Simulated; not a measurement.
# Si4Ce4Nd4, PBE: a self-consistent calculation at fixed positions

Program: an electronic-structure code (development build), plane waves with its own PAW datasets. The cell is a known structure type with other elements put in, then strained and with its atoms displaced. It was generated, and needn't be a real material.

## Input

Lengths are in Å, energies in eV and positions fractional. Keys for the starting density, mixing and convergence are left out.

```yaml
crystal:
  lattice:
    - [8.34618, 0.012765, 0.199677]
    - [0.007783, 5.059228, -0.006978]
    - [0.225831, -0.012942, 9.213745]
  atoms:
    - { symbol: Si, position: [0.267894, 0.231884, 0.38948] }
    - { symbol: Si, position: [0.236985, 0.748055, 0.88679] }
    - { symbol: Si, position: [0.779863, 0.250551, 0.107157] }
    - { symbol: Si, position: [0.727197, 0.742424, 0.612342] }
    - { symbol: Ce, position: [0.022761, 0.232435, 0.676991] }
    - { symbol: Ce, position: [0.475537, 0.724873, 0.173761] }
    - { symbol: Ce, position: [0.518008, 0.247756, 0.821895] }
    - { symbol: Ce, position: [0.979437, 0.748614, 0.318114] }
    - { symbol: Nd, position: [0.154736, 0.258186, 0.074416] }
    - { symbol: Nd, position: [0.359913, 0.741755, 0.573568] }
    - { symbol: Nd, position: [0.643044, 0.259116, 0.418437] }
    - { symbol: Nd, position: [0.852857, 0.743556, 0.92138] }
kpoints:
  mp_grid: { grid: [2, 4, 2], shift: [0.0, 0.0, 0.5] }
magnetization:
  spin_polarized: false
scf:
  occupations: { method: fermi_dirac, width: 0.1217 }
  lower_state_search: "off"
hamiltonian:
  pseudopotentials: { kind: paw }
  xc: pbe
basis:
  ecutwfc: 420
```

## Result

- Free energy: -58166.9313 eV per cell, -4847.2443 eV per atom (its zero depends on the PAW datasets)
- Energy extrapolated to zero smearing: -58164.4698 eV per cell
- Valence electrons: 120
- k-points at the start of the run: 8
- Spin: not polarised

Electrons near each atom are the smooth valence density's integral over a sphere (radii in Å: Si 1.40, Ce 1.40, Nd 1.40). The spheres may overlap, only waves up to 11 Å⁻¹ are summed, and the values aren't ionic charges.

| Atom | Electrons |
|---|---|
| Si 1 | 3.07 |
| Si 2 | 3.08 |
| Si 3 | 3.07 |
| Si 4 | 3.06 |
| Ce 5 | 9.24 |
| Ce 6 | 9.25 |
| Ce 7 | 9.24 |
| Ce 8 | 9.23 |
| Nd 9 | 11.53 |
| Nd 10 | 11.53 |
| Nd 11 | 11.52 |
| Nd 12 | 11.53 |

Long-wave Fourier components of the smooth valence density, as its integral over the cell times exp(-iG·r), in electrons:

| h k l | d, Å | Re | Im |
|---|---|---|---|
| 0 0 1 | 9.206 | 0.54 | -0.14 |
| 1 0 0 | 8.339 | -1.14 | -0.83 |
| 1 0 1 | 6.335 | 9.30 | -0.31 |
| 1 0 -1 | 6.037 | 9.68 | -0.38 |
| 0 1 0 | 5.059 | -2.31 | -0.02 |
| 0 0 2 | 4.603 | 5.08 | 0.31 |
| 0 1 -1 | 4.439 | -3.63 | -1.84 |
| 0 1 1 | 4.428 | 1.91 | 1.68 |
| 1 1 0 | 4.332 | 1.18 | -0.15 |
| 1 -1 0 | 4.319 | 2.62 | -0.35 |
| 2 0 0 | 4.169 | 9.05 | 1.04 |
| 1 0 2 | 4.115 | -18.8 | -0.74 |
| 1 1 1 | 3.954 | -16.9 | 0.02 |
| 1 -1 1 | 3.952 | 15.4 | 0.44 |

This state isn't known to be the ground state.
